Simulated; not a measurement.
# Ca2Si4F10, a composed functional: a self-consistent calculation at fixed positions

Program: an electronic-structure code (development build), plane waves with its own PAW datasets. The cell is a known structure type with other elements put in, then strained and with its atoms displaced. It was generated, and needn't be a real material.

## Input

Lengths are in Å, energies in eV and positions fractional. Keys for the starting density, mixing and convergence are left out.

```yaml
crystal:
  lattice:
    - [-6.808337, 0.139652, 0.005671]
    - [-1.211414, -4.347798, 2.999883]
    - [-1.390526, 4.383539, 2.974654]
  atoms:
    - { symbol: Ca, position: [0.750075, 0.838277, 0.66574] }
    - { symbol: Ca, position: [0.248499, 0.173938, 0.337893] }
    - { symbol: Si, position: [0.505743, 0.495699, 0.006374] }
    - { symbol: Si, position: [0.0044, 0.506451, 0.991285] }
    - { symbol: Si, position: [0.246112, 0.81276, 0.686764] }
    - { symbol: Si, position: [0.75029, 0.177219, 0.308755] }
    - { symbol: F, position: [0.247743, 0.439287, 0.057185] }
    - { symbol: F, position: [0.749619, 0.557196, 0.939621] }
    - { symbol: F, position: [0.08674, 0.127317, 0.753223] }
    - { symbol: F, position: [0.412731, 0.735371, 0.3784] }
    - { symbol: F, position: [0.916811, 0.869946, 0.233661] }
    - { symbol: F, position: [0.589436, 0.265664, 0.629625] }
    - { symbol: F, position: [0.59957, 0.202513, 0.101075] }
    - { symbol: F, position: [0.896241, 0.402231, 0.303352] }
    - { symbol: F, position: [0.392662, 0.794313, 0.890306] }
    - { symbol: F, position: [0.10273, 0.599356, 0.71263] }
kpoints:
  mp_grid: { grid: [3, 4, 4], shift: [0.0, 0.0, 0.5] }
magnetization:
  spin_polarized: false
scf:
  occupations: { method: fermi_dirac }
  lower_state_search: "off"
hamiltonian:
  pseudopotentials: { kind: paw }
  xc: { exchange: r2scan, correlation: pbe }
basis:
  ecutwfc: 500
```

## Result

- Free energy: -14281.4637 eV per cell, -892.5915 eV per atom (its zero depends on the PAW datasets)
- Energy extrapolated to zero smearing: -14281.3679 eV per cell
- Valence electrons: 106
- k-points at the start of the run: 24
- Spin: not polarised

Electrons near each atom are the smooth valence density's integral over a sphere (radii in Å: Ca 1.40, Si 1.40, F 0.96). The spheres may overlap, only waves up to 11 Å⁻¹ are summed, and the values aren't ionic charges.

| Atom | Electrons |
|---|---|
| Ca 1 | 8.59 |
| Ca 2 | 8.59 |
| Si 3 | 5.20 |
| Si 4 | 5.32 |
| Si 5 | 6.68 |
| Si 6 | 6.25 |
| F 7 | 6.92 |
| F 8 | 6.93 |
| F 9 | 6.89 |
| F 10 | 6.91 |
| F 11 | 6.91 |
| F 12 | 6.90 |
| F 13 | 6.91 |
| F 14 | 6.89 |
| F 15 | 6.89 |
| F 16 | 6.96 |

Long-wave Fourier components of the smooth valence density, as its integral over the cell times exp(-iG·r), in electrons:

| h k l | d, Å | Re | Im |
|---|---|---|---|
| 1 0 0 | 6.236 | 0.40 | -0.24 |
| 0 1 0 | 4.942 | -5.94 | -0.16 |
| 0 0 1 | 4.915 | 5.09 | 0.81 |
| 1 0 1 | 4.758 | -1.97 | 0.10 |
| 1 1 0 | 4.630 | -2.24 | 0.72 |
| 0 1 -1 | 4.363 | 0.10 | 0.21 |
| 1 -1 1 | 3.644 | -1.09 | -1.31 |
| 1 1 -1 | 3.510 | -0.28 | 0.67 |
| 1 -1 0 | 3.397 | -2.04 | 0.07 |
| 1 0 -1 | 3.332 | -2.20 | 0.12 |
| 1 1 1 | 3.246 | 0.57 | 1.79 |
| 2 0 1 | 3.188 | 17.5 | -0.95 |
| 2 0 0 | 3.118 | -6.21 | -0.43 |
| 2 1 0 | 3.104 | -17.6 | 0.06 |

This state isn't known to be the ground state.
